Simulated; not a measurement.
# Ca2S2O8, a composed functional: a self-consistent calculation at fixed positions

Program: an electronic-structure code (development build), plane waves with its own PAW datasets. The cell matches entry 9017404 of the Crystallography Open Database, at 1.050 times its volume per atom.

## Input

Lengths are in Å, energies in eV and positions fractional. Keys for the starting density, mixing and convergence are left out.

```yaml
crystal:
  lattice:
    - [-3.17091666, 0.0, 3.54187325]
    - [0.0, -7.0939097, 0.0]
    - [3.17091666, 0.0, 3.54187325]
  atoms:
    - { symbol: Ca, position: [0.35, 0.75, 0.65] }
    - { symbol: Ca, position: [0.65, 0.25, 0.35] }
    - { symbol: S, position: [0.85, 0.75, 0.15] }
    - { symbol: S, position: [0.15, 0.25, 0.85] }
    - { symbol: O, position: [0.69, 0.94, 0.31] }
    - { symbol: O, position: [0.31, 0.06, 0.69] }
    - { symbol: O, position: [0.69, 0.56, 0.31] }
    - { symbol: O, position: [0.31, 0.44, 0.69] }
    - { symbol: O, position: [0.18, 0.75, 0.2] }
    - { symbol: O, position: [0.2, 0.25, 0.18] }
    - { symbol: O, position: [0.8, 0.75, 0.82] }
    - { symbol: O, position: [0.82, 0.25, 0.8] }
kpoints:
  mp_grid: { grid: [4, 3, 4], shift: [0.0, 0.0, 0.0] }
magnetization:
  spin_polarized: false
scf:
  occupations: { method: fermi_dirac }
  lower_state_search: "off"
hamiltonian:
  pseudopotentials: { kind: paw }
  xc: { exchange: r2scan, correlation: pbesol }
basis:
  ecutwfc: 500
```

## Result

- Free energy: -10028.9551 eV per cell, -835.7463 eV per atom (its zero depends on the PAW datasets)
- Energy extrapolated to zero smearing: -10028.9551 eV per cell
- Valence electrons: 80
- k-points at the start of the run: 14
- Spin: not polarised

Electrons near each atom are the smooth valence density's integral over a sphere (radii in Å: Ca 1.40, S 1.32, O 0.95). The spheres may overlap, only waves up to 11 Å⁻¹ are summed, and the values aren't ionic charges.

| Atom | Electrons |
|---|---|
| Ca 1 | 8.52 |
| Ca 2 | 8.52 |
| S 3 | 7.36 |
| S 4 | 7.36 |
| O 5 | 5.73 |
| O 6 | 5.73 |
| O 7 | 5.73 |
| O 8 | 5.73 |
| O 9 | 5.77 |
| O 10 | 5.77 |
| O 11 | 5.77 |
| O 12 | 5.77 |

Long-wave Fourier components of the smooth valence density, as its integral over the cell times exp(-iG·r), in electrons:

| h k l | d, Å | Re | Im |
|---|---|---|---|
| 1 0 0 | 4.725 | -4.31 | 0.00 |
| 0 0 1 | 4.725 | -4.31 | 0.00 |
| 1 1 0 | 3.933 | -1.69 | 0.00 |
| 1 -1 0 | 3.933 | 1.69 | 0.00 |
| 0 1 1 | 3.933 | 1.69 | 0.00 |
| 0 1 -1 | 3.933 | -1.69 | 0.00 |
| 0 2 0 | 3.547 | -23.3 | 0.00 |
| 1 0 1 | 3.542 | 23.5 | 0.00 |
| 1 0 -1 | 3.171 | -0.29 | 0.00 |
| 1 1 -1 | 2.895 | -12.0 | 0.00 |
| 1 -1 -1 | 2.895 | 12.0 | 0.00 |
| 0 2 1 | 2.837 | -6.96 | 0.00 |
| 0 2 -1 | 2.837 | -6.96 | 0.00 |
| 1 2 0 | 2.837 | -6.96 | 0.00 |

This state isn't known to be the ground state.
